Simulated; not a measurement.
# HgHf2Sb3, a composed functional: a self-consistent calculation at fixed positions

Program: an electronic-structure code (development build), plane waves with its own PAW datasets. The cell is a known structure type with other elements put in, then strained and with its atoms displaced. It was generated, and needn't be a real material.

## Input

Lengths are in Å, energies in eV and positions fractional. Keys for the starting density, mixing and convergence are left out.

```yaml
crystal:
  lattice:
    - [4.185638, -0.01241, -0.02755]
    - [-0.01241, 4.186339, -0.008864]
    - [-0.060806, -0.019563, 9.408144]
  atoms:
    - { symbol: Hg, position: [0.006289, 0.035105, 0.006175] }
    - { symbol: Hf, position: [0.963549, 0.502957, 0.736907] }
    - { symbol: Hf, position: [0.458075, 0.997349, 0.248762] }
    - { symbol: Sb, position: [0.539629, 0.475223, 0.009096] }
    - { symbol: Sb, position: [0.033196, 0.506881, 0.367599] }
    - { symbol: Sb, position: [0.473952, 0.011419, 0.613032] }
kpoints:
  mp_grid: { grid: [3, 3, 1], shift: [0, 0, 0] }
magnetization:
  spin_polarized: false
scf:
  occupations: { method: fermi_dirac }
hamiltonian:
  pseudopotentials: { kind: paw }
  xc: { exchange: pbe, correlation: pbe, exx: { coeff: 0.153 } }
basis:
  ecutwfc: 420
```

## Result

The hybrid ran on the mesh above. Its free energy and density were then corrected to a 4×4×2 mesh, by adding the change that a PBE run showed between the two meshes.

- Free energy: -64714.0154 eV per cell, -10785.6692 eV per atom (its zero depends on the PAW datasets)
- Valence electrons: 117
- k-points at the start of the run: 5
- Spin: not polarised

Electrons near each atom are the smooth valence density's integral over a sphere (radii in Å: Hg 1.40, Hf 1.40, Sb 1.40). The spheres may overlap, only waves up to 11 Å⁻¹ are summed, and the values aren't ionic charges.

| Atom | Electrons |
|---|---|
| Hg 1 | 18.71 |
| Hf 2 | 23.58 |
| Hf 3 | 23.69 |
| Sb 4 | 13.16 |
| Sb 5 | 13.06 |
| Sb 6 | 13.03 |

Long-wave Fourier components of the smooth valence density, as its integral over the cell times exp(-iG·r), in electrons:

| h k l | d, Å | Re | Im |
|---|---|---|---|
| 0 0 1 | 9.408 | 11.0 | -2.85 |
| 0 0 2 | 4.704 | -14.1 | -6.37 |
| 0 1 0 | 4.186 | 4.14 | -4.70 |
| 1 0 0 | 4.185 | 4.71 | -2.71 |
| 1 0 -1 | 3.843 | 13.8 | -19.4 |
| 0 1 -1 | 3.831 | 4.29 | 20.0 |
| 0 1 1 | 3.819 | 5.47 | -29.3 |
| 1 0 1 | 3.805 | -6.32 | 28.0 |
| 1 0 -2 | 3.147 | 0.76 | -13.0 |
| 0 0 3 | 3.136 | 38.0 | -0.29 |
| 0 1 -2 | 3.134 | 6.90 | 10.6 |
| 0 1 2 | 3.121 | 4.13 | -20.4 |
| 1 0 2 | 3.107 | 3.13 | 17.6 |
| 1 -1 0 | 2.969 | -30.1 | -10.3 |

This state isn't known to be the ground state.
